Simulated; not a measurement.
# Ge4Nb2, PBE: a self-consistent calculation at fixed positions

Program: an electronic-structure code (development build), plane waves with its own PAW datasets. The cell is a known structure type with other elements put in, at an estimated volume. It was generated, and needn't be a real material.

## Input

Lengths are in Å, energies in eV and positions fractional. Keys for the starting density, mixing and convergence are left out.

```yaml
crystal:
  lattice:
    - [3.824431, 0.0, 0.0]
    - [1.912216, -7.556918, 0.0]
    - [0.0, 0.0, -3.795465]
  atoms:
    - { symbol: Ge, position: [0.75, 0.5, 0.75] }
    - { symbol: Ge, position: [0.25, 0.5, 0.25] }
    - { symbol: Nb, position: [0.106, 0.788, 0.75] }
    - { symbol: Nb, position: [0.894, 0.212, 0.25] }
    - { symbol: Ge, position: [0.441, 0.118, 0.75] }
    - { symbol: Ge, position: [0.559, 0.882, 0.25] }
kpoints:
  mp_grid: { grid: [5, 3, 5], shift: [0.0, 0.5, 0.0] }
magnetization:
  spin_polarized: false
scf:
  occupations: { method: fermi_dirac, width: 0.0908 }
  lower_state_search: "off"
hamiltonian:
  pseudopotentials: { kind: paw }
  xc: pbe
basis:
  ecutwfc: 420
```

## Result

- Free energy: -26285.3826 eV per cell, -4380.8971 eV per atom (its zero depends on the PAW datasets)
- Energy extrapolated to zero smearing: -26285.3283 eV per cell
- Valence electrons: 82
- k-points at the start of the run: 24
- Spin: not polarised

Electrons near each atom are the smooth valence density's integral over a sphere (radii in Å: Ge 1.40, Nb 1.40). The spheres may overlap, only waves up to 11 Å⁻¹ are summed, and the values aren't ionic charges.

| Atom | Electrons |
|---|---|
| Ge 1 | 12.99 |
| Ge 2 | 12.99 |
| Nb 3 | 11.23 |
| Nb 4 | 11.23 |
| Ge 5 | 13.06 |
| Ge 6 | 13.06 |

Long-wave Fourier components of the smooth valence density, as the integral over the cell of the density times exp(-iG·r), in electrons:

| h k l | d, Å | Re | Im |
|---|---|---|---|
| 0 1 0 | 7.557 | -1.40 | 0.00 |
| 0 2 0 | 3.779 | 8.60 | 0.00 |
| 1 1 0 | 3.708 | -7.00 | 0.00 |
| 1 0 0 | 3.708 | -7.00 | 0.00 |
| 0 1 1 | 3.392 | -0.93 | 0.00 |
| 0 1 -1 | 3.392 | 0.93 | 0.00 |
| 1 2 0 | 3.046 | -14.3 | 0.00 |
| 1 -1 0 | 3.046 | -14.3 | 0.00 |
| 0 2 1 | 2.678 | 12.7 | 0.00 |
| 0 2 -1 | 2.678 | -12.7 | 0.00 |
| 1 0 1 | 2.652 | -4.27 | 0.00 |
| 1 0 -1 | 2.652 | 4.27 | 0.00 |
| 1 1 1 | 2.652 | 4.27 | 0.00 |
| 1 1 -1 | 2.652 | -4.27 | 0.00 |

This state isn't known to be the ground state.
